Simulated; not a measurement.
# Li2Cu2As2S4, r2SCAN: a self-consistent calculation at fixed positions

Program: an electronic-structure code (development build), plane waves with its own PAW datasets. The cell is a known structure type with other elements put in, then strained and with its atoms displaced. It was generated, and needn't be a real material.

## Input

Lengths are in Å, energies in eV and positions fractional. Keys for the starting density, mixing and convergence are left out.

```yaml
crystal:
  lattice:
    - [-5.816751, -0.067013, -0.007915]
    - [0.00508, -0.023895, 3.779803]
    - [0.09344, 7.941086, 1.839402]
  atoms:
    - { symbol: Li, position: [0.746834, 0.861749, 0.361734] }
    - { symbol: Li, position: [0.251439, 0.231356, 0.6377] }
    - { symbol: Cu, position: [0.757736, 0.602353, 0.905469] }
    - { symbol: Cu, position: [0.250496, 0.498324, 0.090311] }
    - { symbol: As, position: [0.128682, 0.823101, 0.458581] }
    - { symbol: As, position: [0.632937, 0.29064, 0.538711] }
    - { symbol: S, position: [0.35016, 0.627867, 0.836536] }
    - { symbol: S, position: [0.853433, 0.458702, 0.16886] }
    - { symbol: S, position: [0.351789, 0.934223, 0.239419] }
    - { symbol: S, position: [0.852017, 0.15342, 0.773967] }
kpoints:
  mp_grid: { grid: [3, 5, 3], shift: [0.5, 0.0, 0.0] }
magnetization:
  spin_polarized: false
scf:
  occupations: { method: fermi_dirac, width: 0.0658 }
  lower_state_search: "off"
hamiltonian:
  pseudopotentials: { kind: paw }
  xc: r2scan
total_charge: -2
basis:
  ecutwfc: 500
```

## Result

- Free energy: -27011.5267 eV per cell, -2701.1527 eV per atom (its zero depends on the PAW datasets)
- Energy extrapolated to zero smearing: -27011.4772 eV per cell
- Valence electrons: 100
- k-points at the start of the run: 23
- Spin: not polarised

Electrons near each atom are the smooth valence density's integral over a sphere (radii in Å: Li 1.40, Cu 1.40, As 1.40, S 1.32). The spheres may overlap, only waves up to 11 Å⁻¹ are summed, and the values aren't ionic charges.

| Atom | Electrons |
|---|---|
| Li 1 | 3.33 |
| Li 2 | 3.25 |
| Cu 3 | 19.02 |
| Cu 4 | 18.97 |
| As 5 | 14.18 |
| As 6 | 14.14 |
| S 7 | 5.53 |
| S 8 | 5.50 |
| S 9 | 5.57 |
| S 10 | 5.59 |

Long-wave Fourier components of the smooth valence density, as its integral over the cell times exp(-iG·r), in electrons:

| h k l | d, Å | Re | Im |
|---|---|---|---|
| 0 0 1 | 7.951 | 6.30 | 0.03 |
| 1 0 0 | 5.816 | 1.06 | 0.16 |
| 1 0 -1 | 4.746 | 20.8 | 2.84 |
| 1 0 1 | 4.643 | -19.4 | -3.56 |
| 0 0 2 | 3.975 | 21.6 | 1.44 |
| 0 1 0 | 3.688 | -25.3 | 8.18 |
| 0 1 1 | 3.667 | -25.3 | 7.63 |
| 1 0 -2 | 3.318 | 21.2 | -5.78 |
| 1 0 2 | 3.247 | -20.6 | 4.77 |
| 1 1 0 | 3.118 | 9.79 | 7.15 |
| 1 -1 -1 | 3.113 | 4.40 | 12.7 |
| 1 -1 0 | 3.111 | -3.29 | -12.3 |
| 0 1 -1 | 3.096 | -30.2 | 10.2 |
| 1 1 1 | 3.090 | -12.8 | -5.59 |

This state isn't known to be the ground state.
